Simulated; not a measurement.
# Mn2P2Li2, HSE06: a self-consistent calculation at fixed positions

Program: an electronic-structure code (development build), plane waves with its own PAW datasets. The cell matches entry 1534138 of the Crystallography Open Database, at 0.988 times its volume per atom.

## Input

Lengths are in Å, energies in eV and positions fractional. Keys for the starting density, mixing and convergence are left out.

```yaml
crystal:
  lattice:
    - [4.115891, 0.0, 0.0]
    - [0.0, 4.115891, 0.0]
    - [0.0, 0.0, 5.93234]
  atoms:
    - { symbol: Mn, position: [0.0, 0.0, 0.0], spin: 4.5 }
    - { symbol: Mn, position: [0.5, 0.5, 0.0], spin: -4.5 }
    - { symbol: P, position: [0.0, 0.5, 0.7638] }
    - { symbol: P, position: [0.5, 0.0, 0.2362] }
    - { symbol: Li, position: [0.0, 0.0, 0.5] }
    - { symbol: Li, position: [0.5, 0.5, 0.5] }
kpoints:
  mp_grid: { grid: [5, 5, 3], shift: [0, 0, 0] }
magnetization:
  spin_polarized: true
scf:
  occupations: { method: fermi_dirac }
hamiltonian:
  pseudopotentials: { kind: paw }
  xc: hse06
basis:
  ecutwfc: 420
```

## Result

- Free energy: -9722.4690 eV per cell, -1620.4115 eV per atom (its zero depends on the PAW datasets)
- Energy extrapolated to zero smearing: -9722.4690 eV per cell
- Valence electrons: 46
- k-points at the start of the run: 12
- Spin: collinear
- Total spin moment of the cell: about 0.0 μB

Electrons near each atom are the smooth valence density's integral over a sphere (radii in Å: Mn 1.40, P 1.39, Li 1.40). The spheres may overlap, only waves up to 11 Å⁻¹ are summed, and the values aren't ionic charges. The spin moments are the program's own, from other spheres that don't overlap.

| Atom | Electrons | Spin moment, μB |
|---|---|---|
| Mn 1 | 14.21 | 4.13 |
| Mn 2 | 14.21 | -4.13 |
| P 3 | 4.75 | 0.00 |
| P 4 | 4.75 | 0.00 |
| Li 5 | 2.79 | -0.02 |
| Li 6 | 2.79 | 0.02 |

Long-wave Fourier components of the smooth valence density, as its integral over the cell times exp(-iG·r), in electrons:

| h k l | d, Å | Re | Im |
|---|---|---|---|
| 0 0 1 | 5.932 | 22.4 | 0.00 |
| 0 1 1 | 3.382 | 0.00 | -4.66 |
| 0 1 -1 | 3.382 | 0.00 | 4.66 |
| 1 0 1 | 3.382 | 0.00 | 4.66 |
| 1 0 -1 | 3.382 | 0.00 | -4.66 |
| 0 0 2 | 2.966 | 20.7 | 0.00 |
| 1 1 0 | 2.910 | 20.4 | 0.00 |
| 1 -1 0 | 2.910 | 20.4 | 0.00 |
| 1 1 1 | 2.613 | 15.2 | 0.00 |
| 1 1 -1 | 2.613 | 15.2 | 0.00 |
| 1 -1 1 | 2.613 | 15.2 | 0.00 |
| 1 -1 -1 | 2.613 | 15.2 | 0.00 |
| 0 1 2 | 2.406 | 0.00 | -0.38 |
| 0 1 -2 | 2.406 | 0.00 | 0.38 |

This state isn't known to be the ground state.
